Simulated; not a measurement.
# Yb3Pd3Tl3, PBE: a self-consistent calculation at fixed positions

Program: an electronic-structure code (development build), plane waves with its own PAW datasets. The cell is disordered. It was generated, and needn't be a real material.

## Input

Lengths are in Å, energies in eV and positions fractional. Keys for the starting density, mixing and convergence are left out.

```yaml
crystal:
  lattice:
    - [6.202796, -0.178126, -0.669752]
    - [0.468198, 5.94407, 0.877091]
    - [-0.750872, 0.21784, 5.786769]
  atoms:
    - { symbol: Yb, position: [0.169407, 0.210833, 0.632281] }
    - { symbol: Yb, position: [0.758913, 0.057627, 0.001554] }
    - { symbol: Yb, position: [0.360022, 0.688195, 0.73063] }
    - { symbol: Pd, position: [0.181489, 0.267274, 0.125291] }
    - { symbol: Pd, position: [0.892649, 0.630547, 0.390452] }
    - { symbol: Pd, position: [0.513884, 0.441598, 0.397021] }
    - { symbol: Tl, position: [0.631698, 0.995, 0.469514] }
    - { symbol: Tl, position: [0.852991, 0.627222, 0.841783] }
    - { symbol: Tl, position: [0.197823, 0.775796, 0.15135] }
kpoints:
  mp_grid: { grid: [3, 3, 3], shift: [0.5, 0.5, 0.5] }
magnetization:
  spin_polarized: false
scf:
  occupations: { method: fermi_dirac }
  lower_state_search: "off"
hamiltonian:
  pseudopotentials: { kind: paw }
  xc: pbe
basis:
  ecutwfc: 420
```

## Result

- Free energy: -96637.3367 eV per cell, -10737.4819 eV per atom (its zero depends on the PAW datasets)
- Energy extrapolated to zero smearing: -96637.1508 eV per cell
- Valence electrons: 165
- k-points at the start of the run: 14
- Spin: not polarised

Electrons near each atom are the smooth valence density's integral over a sphere (radii in Å: Yb 1.40, Pd 1.40, Tl 1.40). The spheres may overlap, only waves up to 11 Å⁻¹ are summed, and the values aren't ionic charges.

| Atom | Electrons |
|---|---|
| Yb 1 | 22.05 |
| Yb 2 | 22.08 |
| Yb 3 | 22.13 |
| Pd 4 | 17.25 |
| Pd 5 | 17.32 |
| Pd 6 | 17.30 |
| Tl 7 | 11.47 |
| Tl 8 | 11.51 |
| Tl 9 | 11.52 |

Long-wave Fourier components of the smooth valence density, as its integral over the cell times exp(-iG·r), in electrons:

| h k l | d, Å | Re | Im |
|---|---|---|---|
| 1 0 0 | 6.048 | 3.89 | -10.6 |
| 0 1 0 | 5.920 | -5.54 | 0.41 |
| 0 0 1 | 5.579 | -7.82 | 3.66 |
| 1 0 -1 | 4.716 | 2.27 | 12.3 |
| 0 1 1 | 4.494 | 12.8 | 1.26 |
| 1 1 0 | 4.404 | -8.59 | 7.34 |
| 1 -1 0 | 4.077 | 15.0 | 20.5 |
| 1 -1 -1 | 3.874 | 6.42 | 21.6 |
| 0 1 -1 | 3.732 | 28.7 | -4.93 |
| 1 0 1 | 3.677 | 25.3 | 3.14 |
| 1 1 -1 | 3.528 | -7.00 | 7.95 |
| 1 1 1 | 3.389 | 28.3 | 16.8 |
| 2 0 0 | 3.024 | -29.7 | 0.07 |
| 2 0 -1 | 2.982 | -14.1 | 13.2 |

This state isn't known to be the ground state.
